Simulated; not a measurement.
# Ag4, PBE: a self-consistent calculation at fixed positions

Program: an electronic-structure code (development build), plane waves with its own PAW datasets. The system is an isolated atom, molecule or cluster in a periodic box.

## Input

Lengths are in Å, energies in eV and positions fractional. Keys for the starting density, mixing and convergence are left out.

```yaml
crystal:
  lattice:
    - [12.340992, 0.0, 0.0]
    - [0.0, 12.210818, 0.0]
    - [0.0, 0.0, 12.527154]
  atoms:
    - { symbol: Ag, position: [0.39334756, 0.410007544, 0.516530276], spin: 0.5 }
    - { symbol: Ag, position: [0.468175123, 0.589992456, 0.610188739], spin: 0.5 }
    - { symbol: Ag, position: [0.465596877, 0.567835653, 0.389811261], spin: 0.5 }
    - { symbol: Ag, position: [0.60665244, 0.442702926, 0.510597433], spin: 0.5 }
kpoints:
  mp_grid: { grid: [1, 1, 1], shift: [0.0, 0.0, 0.0] }
magnetization:
  spin_polarized: true
scf:
  occupations: { method: gaussian, width: 0.0244 }
hamiltonian:
  pseudopotentials: { kind: paw }
  xc: pbe
basis:
  ecutwfc: 420
```

## Result

- Free energy: -30355.6866 eV per cell, -7588.9216 eV per atom (its zero depends on the PAW datasets)
- Energy extrapolated to zero smearing: -30355.6805 eV per cell
- Valence electrons: 76
- k-points at the start of the run: 1
- Spin: collinear
- Total spin moment of the cell: about 2.0 μB

Electrons near each atom are the smooth valence density's integral over a sphere (radii in Å: Ag 1.40). The spheres may overlap, only waves up to 11 Å⁻¹ are summed, and the values aren't ionic charges. The spin moments are the program's own, from other spheres that don't overlap.

| Atom | Electrons | Spin moment, μB |
|---|---|---|
| Ag 1 | 17.95 | 0.06 |
| Ag 2 | 17.93 | 0.13 |
| Ag 3 | 17.93 | 0.12 |
| Ag 4 | 17.93 | 0.13 |

Long-wave Fourier components of the smooth valence density, as its integral over the cell times exp(-iG·r), in electrons:

| h k l | d, Å | Re | Im |
|---|---|---|---|
| 0 0 1 | 12.527 | -65.3 | 3.14 |
| 1 0 0 | 12.341 | -65.1 | -7.59 |
| 0 1 0 | 12.211 | -65.3 | 1.17 |
| 1 0 1 | 8.791 | 55.5 | 3.20 |
| 1 0 -1 | 8.791 | 55.0 | 8.08 |
| 0 1 1 | 8.744 | 56.2 | 0.76 |
| 0 1 -1 | 8.744 | 56.2 | 4.64 |
| 1 1 0 | 8.680 | 57.6 | 1.35 |
| 1 -1 0 | 8.680 | 54.4 | 9.66 |
| 1 1 1 | 7.135 | -48.0 | -2.25 |
| 1 1 -1 | 7.135 | -48.6 | -4.73 |
| 1 -1 1 | 7.135 | -47.0 | -2.75 |
| 1 -1 -1 | 7.135 | -46.5 | -5.77 |
| 0 0 2 | 6.264 | 40.0 | -5.77 |

This state isn't known to be the ground state.
